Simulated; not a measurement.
# Br6Rb2, a composed functional: a self-consistent calculation at fixed positions

Program: an electronic-structure code (development build), plane waves with its own PAW datasets. The cell is a known structure type with other elements put in, at an estimated volume. It was generated, and needn't be a real material.

## Input

Lengths are in Å, energies in eV and positions fractional. Keys for the starting density, mixing and convergence are left out.

```yaml
crystal:
  lattice:
    - [3.842417, 6.629835, 0.0]
    - [3.842417, -6.629835, 0.0]
    - [2.56297, 0.0, -6.676766]
  atoms:
    - { symbol: Br, position: [0.211, 0.211, 0.753] }
    - { symbol: Br, position: [0.789, 0.789, 0.247] }
    - { symbol: Rb, position: [0.166, 0.834, 0.0] }
    - { symbol: Rb, position: [0.834, 0.166, 0.0] }
    - { symbol: Br, position: [0.408, 0.05, 0.24] }
    - { symbol: Br, position: [0.95, 0.592, 0.76] }
    - { symbol: Br, position: [0.592, 0.95, 0.76] }
    - { symbol: Br, position: [0.05, 0.408, 0.24] }
kpoints:
  mp_grid: { grid: [3, 3, 3], shift: [0.0, 0.0, 0.5] }
magnetization:
  spin_polarized: false
scf:
  occupations: { method: fermi_dirac }
  lower_state_search: "off"
hamiltonian:
  pseudopotentials: { kind: paw }
  xc: { exchange: pbe, correlation: lda }
basis:
  ecutwfc: 420
```

## Result

- Free energy: -23557.7086 eV per cell, -2944.7136 eV per atom (its zero depends on the PAW datasets)
- Energy extrapolated to zero smearing: -23557.3462 eV per cell
- Valence electrons: 60
- k-points at the start of the run: 10
- Spin: not polarised

Electrons near each atom are the smooth valence density's integral over a sphere (radii in Å: Br 1.40, Rb 1.40). The spheres may overlap, only waves up to 11 Å⁻¹ are summed, and the values aren't ionic charges.

| Atom | Electrons |
|---|---|
| Br 1 | 5.92 |
| Br 2 | 5.92 |
| Rb 3 | 7.62 |
| Rb 4 | 7.62 |
| Br 5 | 5.91 |
| Br 6 | 5.91 |
| Br 7 | 5.91 |
| Br 8 | 5.91 |

Long-wave Fourier components of the smooth valence density, as its integral over the cell times exp(-iG·r), in electrons:

| h k l | d, Å | Re | Im |
|---|---|---|---|
| 0 0 1 | 6.677 | 16.4 | 0.00 |
| 1 -1 0 | 6.630 | -10.2 | 0.00 |
| 0 1 0 | 6.310 | 11.3 | 0.00 |
| 1 0 0 | 6.310 | 11.3 | 0.00 |
| 0 1 1 | 5.540 | 8.25 | 0.00 |
| 1 0 1 | 5.540 | 8.25 | 0.00 |
| 1 -1 1 | 4.705 | -6.75 | 0.00 |
| 1 -1 -1 | 4.705 | -6.75 | 0.00 |
| 0 1 -1 | 4.000 | 4.75 | 0.00 |
| 1 0 -1 | 4.000 | 4.75 | 0.00 |
| 1 1 1 | 3.774 | 9.12 | 0.00 |
| 1 -2 0 | 3.763 | -10.7 | 0.00 |
| 2 -1 0 | 3.763 | -10.7 | 0.00 |
| 1 1 0 | 3.587 | -10.8 | 0.00 |

This state isn't known to be the ground state.
